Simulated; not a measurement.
# AgHg4S6, r2SCAN: a self-consistent calculation at fixed positions

Program: an electronic-structure code (development build), plane waves with its own PAW datasets. The cell is a crystal's, with a point defect. It was generated, and needn't be a real material.

## Input

Lengths are in Å, energies in eV and positions fractional. Keys for the starting density, mixing and convergence are left out.

```yaml
crystal:
  lattice:
    - [-7.924968, 0.040025, -0.114517]
    - [-1.373637, -5.534817, 3.11118]
    - [-1.432055, 5.566452, 3.143115]
  atoms:
    - { symbol: Ag, position: [0.750355, 0.984022, 0.014767] }
    - { symbol: Hg, position: [0.213099, 0.719425, 0.35332] }
    - { symbol: Hg, position: [0.709792, 0.340743, 0.691214] }
    - { symbol: Hg, position: [0.703489, 0.677762, 0.365396] }
    - { symbol: Hg, position: [0.221735, 0.362651, 0.666229] }
    - { symbol: S, position: [0.568356, 0.429836, 0.452924] }
    - { symbol: S, position: [0.083039, 0.42722, 0.422974] }
    - { symbol: S, position: [0.013676, 0.18391, 0.762148] }
    - { symbol: S, position: [0.516664, 0.744324, 0.182663] }
    - { symbol: S, position: [0.566673, 0.028525, 0.758033] }
    - { symbol: S, position: [0.07579, 0.76322, 0.012636] }
kpoints:
  mp_grid: { grid: [3, 4, 4], shift: [0.0, 0.0, 0.5] }
magnetization:
  spin_polarized: false
scf:
  occupations: { method: cold, width: 0.0103 }
  lower_state_search: "off"
hamiltonian:
  pseudopotentials: { kind: paw }
  xc: r2scan
total_charge: 1
basis:
  ecutwfc: 500
```

## Result

- Free energy: -68351.9148 eV per cell, -6213.8104 eV per atom (its zero depends on the PAW datasets)
- Energy extrapolated to zero smearing: -68351.9146 eV per cell
- Valence electrons: 134
- k-points at the start of the run: 24
- Spin: not polarised

Electrons near each atom are the smooth valence density's integral over a sphere (radii in Å: Ag 1.40, Hg 1.40, S 1.32). The spheres may overlap, only waves up to 11 Å⁻¹ are summed, and the values aren't ionic charges.

| Atom | Electrons |
|---|---|
| Ag 1 | 17.82 |
| Hg 2 | 18.49 |
| Hg 3 | 18.56 |
| Hg 4 | 18.85 |
| Hg 5 | 18.75 |
| S 6 | 5.36 |
| S 7 | 5.23 |
| S 8 | 5.16 |
| S 9 | 5.37 |
| S 10 | 5.18 |
| S 11 | 5.10 |

Long-wave Fourier components of the smooth valence density, as its integral over the cell times exp(-iG·r), in electrons:

| h k l | d, Å | Re | Im |
|---|---|---|---|
| 1 0 0 | 7.277 | -2.68 | 16.3 |
| 0 1 -1 | 5.550 | -16.9 | 4.71 |
| 0 0 1 | 5.489 | -21.1 | 3.91 |
| 0 1 0 | 5.462 | -16.1 | 6.56 |
| 1 0 1 | 5.376 | 1.57 | 19.1 |
| 1 1 0 | 5.323 | 2.74 | 12.9 |
| 1 -1 1 | 4.428 | -3.35 | 10.8 |
| 1 1 -1 | 4.398 | 5.86 | 19.1 |
| 1 -1 0 | 3.793 | -1.80 | 16.4 |
| 1 0 -1 | 3.792 | 4.65 | 12.4 |
| 2 0 1 | 3.682 | 12.7 | 14.2 |
| 2 1 0 | 3.656 | 12.8 | 9.92 |
| 2 0 0 | 3.639 | -49.9 | -38.1 |
| 1 1 1 | 3.425 | -4.30 | 14.1 |

This state isn't known to be the ground state.
